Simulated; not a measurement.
# P2Co2Nb8, BLYP: a self-consistent calculation at fixed positions

Program: an electronic-structure code (development build), plane waves with its own PAW datasets. The cell matches entry 1533943 of the Crystallography Open Database, at 1.042 times its volume per atom.

## Input

Lengths are in Å, energies in eV and positions fractional. Keys for the starting density, mixing and convergence are left out.

```yaml
crystal:
  lattice:
    - [6.202753, 0.0, 0.0]
    - [0.0, 6.202753, 0.0]
    - [0.0, 0.0, 5.065209]
  atoms:
    - { symbol: P, position: [0.5, 0.5, 0.25] }
    - { symbol: P, position: [0.5, 0.5, 0.75] }
    - { symbol: Co, position: [0.0, 0.0, 0.25] }
    - { symbol: Co, position: [0.0, 0.0, 0.75] }
    - { symbol: Nb, position: [0.162, 0.662, 0.0] }
    - { symbol: Nb, position: [0.338, 0.162, 0.0] }
    - { symbol: Nb, position: [0.838, 0.338, 0.0] }
    - { symbol: Nb, position: [0.662, 0.838, 0.0] }
    - { symbol: Nb, position: [0.162, 0.338, 0.5] }
    - { symbol: Nb, position: [0.338, 0.838, 0.5] }
    - { symbol: Nb, position: [0.838, 0.662, 0.5] }
    - { symbol: Nb, position: [0.662, 0.162, 0.5] }
kpoints:
  mp_grid: { grid: [3, 3, 4], shift: [0.5, 0.5, 0.0] }
magnetization:
  spin_polarized: false
scf:
  occupations: { method: fermi_dirac, width: 0.0143 }
  lower_state_search: "off"
hamiltonian:
  pseudopotentials: { kind: paw }
  xc: blyp
total_charge: -1
basis:
  ecutwfc: 420
```

## Result

- Free energy: -48295.3715 eV per cell, -4024.6143 eV per atom (its zero depends on the PAW datasets)
- Energy extrapolated to zero smearing: -48295.3680 eV per cell
- Valence electrons: 149
- k-points at the start of the run: 9
- Spin: not polarised

Electrons near each atom are the smooth valence density's integral over a sphere (radii in Å: P 1.39, Co 1.39, Nb 1.40). The spheres may overlap, only waves up to 11 Å⁻¹ are summed, and the values aren't ionic charges.

| Atom | Electrons |
|---|---|
| P 1 | 5.18 |
| P 2 | 5.18 |
| Co 3 | 17.19 |
| Co 4 | 17.19 |
| Nb 5 | 11.47 |
| Nb 6 | 11.47 |
| Nb 7 | 11.47 |
| Nb 8 | 11.47 |
| Nb 9 | 11.47 |
| Nb 10 | 11.47 |
| Nb 11 | 11.47 |
| Nb 12 | 11.47 |

Long-wave Fourier components of the smooth valence density, as its integral over the cell times exp(-iG·r), in electrons:

| h k l | d, Å | Re | Im |
|---|---|---|---|
| 0 1 0 | 6.203 | 23.7 | 0.00 |
| 1 0 0 | 6.203 | 23.7 | 0.00 |
| 1 1 0 | 4.386 | 14.8 | 0.00 |
| 1 -1 0 | 4.386 | 14.8 | 0.00 |
| 0 2 0 | 3.101 | 4.19 | 0.00 |
| 2 0 0 | 3.101 | 4.19 | 0.00 |
| 1 2 0 | 2.774 | 21.2 | 0.00 |
| 1 -2 0 | 2.774 | 21.2 | 0.00 |
| 2 1 0 | 2.774 | 21.2 | 0.00 |
| 2 -1 0 | 2.774 | 21.2 | 0.00 |
| 0 0 2 | 2.533 | 18.4 | 0.00 |
| 1 2 1 | 2.433 | -31.4 | 0.00 |
| 1 2 -1 | 2.433 | -31.4 | 0.00 |
| 1 -2 1 | 2.433 | 31.4 | 0.00 |

This state isn't known to be the ground state.
